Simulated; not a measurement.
# Li3RuPbBi, PBE: a self-consistent calculation at fixed positions

Program: an electronic-structure code (development build), plane waves with its own PAW datasets. The cell is a crystal's, with a point defect. It was generated, and needn't be a real material.

## Input

Lengths are in Å, energies in eV and positions fractional. Keys for the starting density, mixing and convergence are left out.

```yaml
crystal:
  lattice:
    - [2.238639, 3.900758, 0.016998]
    - [-2.271335, 3.919635, 0.008886]
    - [0.012872, 0.023714, 7.160513]
  atoms:
    - { symbol: Li, position: [0.384764, 0.347249, 0.621674] }
    - { symbol: Li, position: [0.570885, 0.705043, 0.359238] }
    - { symbol: Li, position: [0.002312, 0.967705, 0.501002] }
    - { symbol: Ru, position: [0.011244, 0.008258, 0.976863] }
    - { symbol: Pb, position: [0.324496, 0.355945, 0.198787] }
    - { symbol: Bi, position: [0.640675, 0.668061, 0.749254] }
kpoints:
  mp_grid: { grid: [5, 5, 3], shift: [0.0, 0.5, 0.0] }
magnetization:
  spin_polarized: false
scf:
  occupations: { method: fermi_dirac }
  lower_state_search: "off"
hamiltonian:
  pseudopotentials: { kind: paw }
  xc: pbe
basis:
  ecutwfc: 420
```

## Result

- Free energy: -30794.6656 eV per cell, -5132.4443 eV per atom (its zero depends on the PAW datasets)
- Energy extrapolated to zero smearing: -30794.5973 eV per cell
- Valence electrons: 54
- k-points at the start of the run: 38
- Spin: not polarised

Electrons near each atom are the smooth valence density's integral over a sphere (radii in Å: Li 1.40, Ru 1.40, Pb 1.40, Bi 1.40). The spheres may overlap, only waves up to 11 Å⁻¹ are summed, and the values aren't ionic charges.

| Atom | Electrons |
|---|---|
| Li 1 | 2.87 |
| Li 2 | 2.77 |
| Li 3 | 2.59 |
| Ru 4 | 14.70 |
| Pb 5 | 12.02 |
| Bi 6 | 12.90 |

Long-wave Fourier components of the smooth valence density, as its integral over the cell times exp(-iG·r), in electrons:

| h k l | d, Å | Re | Im |
|---|---|---|---|
| 0 0 1 | 7.160 | 12.1 | 3.40 |
| 0 1 0 | 3.921 | 1.23 | 1.45 |
| 1 1 0 | 3.910 | 5.58 | -1.84 |
| 1 0 0 | 3.893 | -0.32 | -2.04 |
| 0 0 2 | 3.580 | -4.05 | -2.29 |
| 1 1 1 | 3.441 | 20.9 | 2.41 |
| 0 1 1 | 3.439 | -3.24 | -1.40 |
| 0 1 -1 | 3.439 | 19.8 | -4.89 |
| 1 0 1 | 3.429 | -2.76 | -2.92 |
| 1 1 -1 | 3.422 | -5.14 | -1.22 |
| 1 0 -1 | 3.411 | 22.1 | -2.59 |
| 1 1 2 | 2.649 | 21.3 | 5.29 |
| 0 1 2 | 2.644 | 10.5 | 3.07 |
| 0 1 -2 | 2.644 | 22.0 | -7.55 |

This state isn't known to be the ground state.
